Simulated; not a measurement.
# PdLi2O2, PBE with spin-orbit coupling: a self-consistent calculation at fixed positions

Program: an electronic-structure code (development build), plane waves with its own PAW datasets. The cell is strained, with displaced atoms. It was generated, and needn't be a real material.

## Input

Lengths are in Å, energies in eV and positions fractional. Keys for the starting density, mixing and convergence are left out.

```yaml
crystal:
  lattice:
    - [-0.096615, 2.903796, -0.035332]
    - [3.803718, -0.121459, -0.071015]
    - [1.942358, 1.446713, -4.549882]
  atoms:
    - { symbol: Pd, position: [0.009377, 0.990352, 0.000518], spin: 1, spin_axis: [0.37684, 0.28068, -0.88273] }
    - { symbol: Li, position: [0.259572, 0.258149, 0.475816] }
    - { symbol: Li, position: [0.725194, 0.736198, 0.527218] }
    - { symbol: O, position: [0.652027, 0.150363, 0.71435] }
    - { symbol: O, position: [0.385529, 0.867898, 0.25652] }
kpoints:
  mp_grid: { grid: [7, 5, 4], shift: [0.0, 0.5, 0.0] }
magnetization:
  noncollinear: true
  spin_orbit: true
scf:
  occupations: { method: fermi_dirac }
hamiltonian:
  pseudopotentials: { kind: paw_fr }
  xc: pbe
basis:
  ecutwfc: 420
```

## Result

- Free energy: -8519.4832 eV per cell, -1703.8966 eV per atom (its zero depends on the PAW datasets)
- Energy extrapolated to zero smearing: -8519.4832 eV per cell
- Valence electrons: 36
- k-points at the start of the run: 140
- Spin: spinor wavefunctions, with every site's spin moment under 0.01 μB

Electrons near each atom are the smooth valence density's integral over a sphere (radii in Å: Pd 1.40, Li 1.40, O 0.95). The spheres may overlap, only waves up to 11 Å⁻¹ are summed, and the values aren't ionic charges.

| Atom | Electrons |
|---|---|
| Pd 1 | 18.41 |
| Li 2 | 4.20 |
| Li 3 | 3.88 |
| O 4 | 5.83 |
| O 5 | 5.89 |

Long-wave Fourier components of the smooth valence density, as the integral over the cell of the density times exp(-iG·r), in electrons:

| h k l | d, Å | Re | Im |
|---|---|---|---|
| 0 0 1 | 4.493 | 8.62 | -0.12 |
| 0 1 1 | 3.547 | 19.2 | 0.99 |
| 0 1 0 | 3.448 | 18.4 | 0.39 |
| 1 0 1 | 2.780 | 5.24 | -0.54 |
| 1 0 0 | 2.737 | 4.84 | 0.01 |
| 0 1 2 | 2.398 | 3.97 | -0.27 |
| 1 -1 0 | 2.380 | 5.12 | -0.56 |
| 0 1 -1 | 2.307 | 3.47 | 1.51 |
| 0 0 2 | 2.247 | 5.23 | -1.36 |
| 1 1 1 | 2.234 | 4.90 | 0.76 |
| 1 0 2 | 2.111 | 14.4 | -0.16 |
| 1 -1 -1 | 2.106 | 5.56 | -1.16 |
| 1 -1 1 | 2.101 | 6.12 | -1.01 |
| 1 0 -1 | 2.056 | 13.8 | -1.51 |

This state isn't known to be the ground state.
